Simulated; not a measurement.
# O, revPBE: a self-consistent calculation at fixed positions

Program: an electronic-structure code (development build), plane waves with its own PAW datasets. The system is an isolated atom, molecule or cluster in a periodic box.

## Input

Lengths are in Å, energies in eV and positions fractional. Keys for the starting density, mixing and convergence are left out.

```yaml
crystal:
  lattice:
    - [9.624329, 0.0, 0.0]
    - [0.0, 11.878926, 0.0]
    - [0.0, 0.0, 11.407181]
  atoms:
    - { symbol: O, position: [0.193313, 0.803666, 0.044544] }
kpoints:
  mp_grid: { grid: [1, 1, 1], shift: [0.0, 0.0, 0.0] }
magnetization:
  spin_polarized: false
scf:
  occupations: { method: fermi_dirac, width: 0.0118 }
  lower_state_search: "off"
hamiltonian:
  pseudopotentials: { kind: paw }
  xc: revpbe
basis:
  ecutwfc: 420
```

## Result

- Free energy: -561.6038 eV per cell, -561.6038 eV per atom (its zero depends on the PAW datasets)
- Energy extrapolated to zero smearing: -561.5813 eV per cell
- Valence electrons: 6
- k-points at the start of the run: 1
- Spin: not polarised

Electrons near each atom are the smooth valence density's integral over a sphere (radii in Å: O 0.95). The spheres may overlap, only waves up to 11 Å⁻¹ are summed, and the values aren't ionic charges.

| Atom | Electrons |
|---|---|
| O 1 | 5.01 |

Long-wave Fourier components of the smooth valence density, as its integral over the cell times exp(-iG·r), in electrons:

| h k l | d, Å | Re | Im |
|---|---|---|---|
| 0 1 0 | 11.879 | 1.94 | 5.52 |
| 0 0 1 | 11.407 | 5.61 | -1.61 |
| 1 0 0 | 9.624 | 2.01 | -5.41 |
| 0 1 1 | 8.228 | 3.30 | 4.64 |
| 0 1 -1 | 8.228 | 0.33 | 5.68 |
| 1 1 0 | 7.478 | 5.63 | 0.11 |
| 1 -1 0 | 7.478 | -4.33 | -3.60 |
| 1 0 1 | 7.356 | 0.43 | -5.60 |
| 1 0 -1 | 7.356 | 3.34 | -4.52 |
| 1 1 1 | 6.254 | 5.30 | -1.41 |
| 1 1 -1 | 6.254 | 5.24 | 1.62 |
| 1 -1 1 | 6.254 | -5.02 | -2.20 |
| 1 -1 -1 | 6.254 | -3.09 | -4.53 |
| 0 2 0 | 5.939 | -4.24 | 3.39 |

This state isn't known to be the ground state.
